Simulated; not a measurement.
# SrBi2O6, a composed functional: a self-consistent calculation at fixed positions

Program: an electronic-structure code (development build), plane waves with its own PAW datasets. The cell is strained, with displaced atoms. It was generated, and needn't be a real material.

## Input

Lengths are in Å, energies in eV and positions fractional. Keys for the starting density, mixing and convergence are left out.

```yaml
crystal:
  lattice:
    - [3.058628, 4.726374, -0.077909]
    - [-2.807454, 4.581359, -0.056812]
    - [-0.020334, -0.074965, 5.489746]
  atoms:
    - { symbol: Sr, position: [0.008377, 0.004684, 0.993508] }
    - { symbol: Bi, position: [0.335104, 0.323954, 0.48621] }
    - { symbol: Bi, position: [0.649727, 0.674458, 0.506084] }
    - { symbol: O, position: [0.610932, 0.402477, 0.256121] }
    - { symbol: O, position: [0.008083, 0.646817, 0.287345] }
    - { symbol: O, position: [0.350037, 0.016864, 0.257988] }
    - { symbol: O, position: [0.975551, 0.400432, 0.716804] }
    - { symbol: O, position: [0.390623, 0.620324, 0.724545] }
    - { symbol: O, position: [0.625042, 0.995307, 0.725566] }
kpoints:
  mp_grid: { grid: [4, 4, 4], shift: [0.5, 0.5, 0.0] }
magnetization:
  spin_polarized: false
scf:
  occupations: { method: fermi_dirac }
  lower_state_search: "off"
hamiltonian:
  pseudopotentials: { kind: paw }
  xc:
    exchange: { pbe: { weight: 1.0, kappa: 0.927, mu: 0.2776 } }
    correlation: pbesol
total_charge: -2
basis:
  ecutwfc: 420
```

## Result

- Free energy: -32045.3267 eV per cell, -3560.5919 eV per atom (its zero depends on the PAW datasets)
- Energy extrapolated to zero smearing: -32045.2804 eV per cell
- Valence electrons: 78
- k-points at the start of the run: 32
- Spin: not polarised

Electrons near each atom are the smooth valence density's integral over a sphere (radii in Å: Sr 1.40, Bi 1.40, O 0.95). The spheres may overlap, only waves up to 11 Å⁻¹ are summed, and the values aren't ionic charges.

| Atom | Electrons |
|---|---|
| Sr 1 | 8.11 |
| Bi 2 | 13.22 |
| Bi 3 | 13.32 |
| O 4 | 5.72 |
| O 5 | 5.68 |
| O 6 | 5.76 |
| O 7 | 5.71 |
| O 8 | 5.77 |
| O 9 | 5.75 |

Long-wave Fourier components of the smooth valence density, as its integral over the cell times exp(-iG·r), in electrons:

| h k l | d, Å | Re | Im |
|---|---|---|---|
| 0 0 1 | 5.488 | -20.8 | -0.38 |
| 1 0 0 | 5.077 | -10.1 | -0.96 |
| 0 1 0 | 4.846 | -8.50 | 1.11 |
| 1 1 0 | 4.648 | -7.77 | -1.55 |
| 1 0 -1 | 3.765 | 18.8 | 0.32 |
| 1 0 1 | 3.689 | 12.0 | 0.02 |
| 0 1 -1 | 3.650 | 16.5 | -0.70 |
| 0 1 1 | 3.616 | 14.1 | -1.01 |
| 1 1 -1 | 3.597 | 14.5 | -0.01 |
| 1 1 1 | 3.499 | 16.7 | -1.08 |
| 1 -1 0 | 2.930 | 9.18 | -1.38 |
| 2 1 0 | 2.800 | 6.44 | 1.55 |
| 0 0 2 | 2.744 | -6.02 | -0.65 |
| 1 2 0 | 2.683 | 4.40 | 1.47 |

This state isn't known to be the ground state.
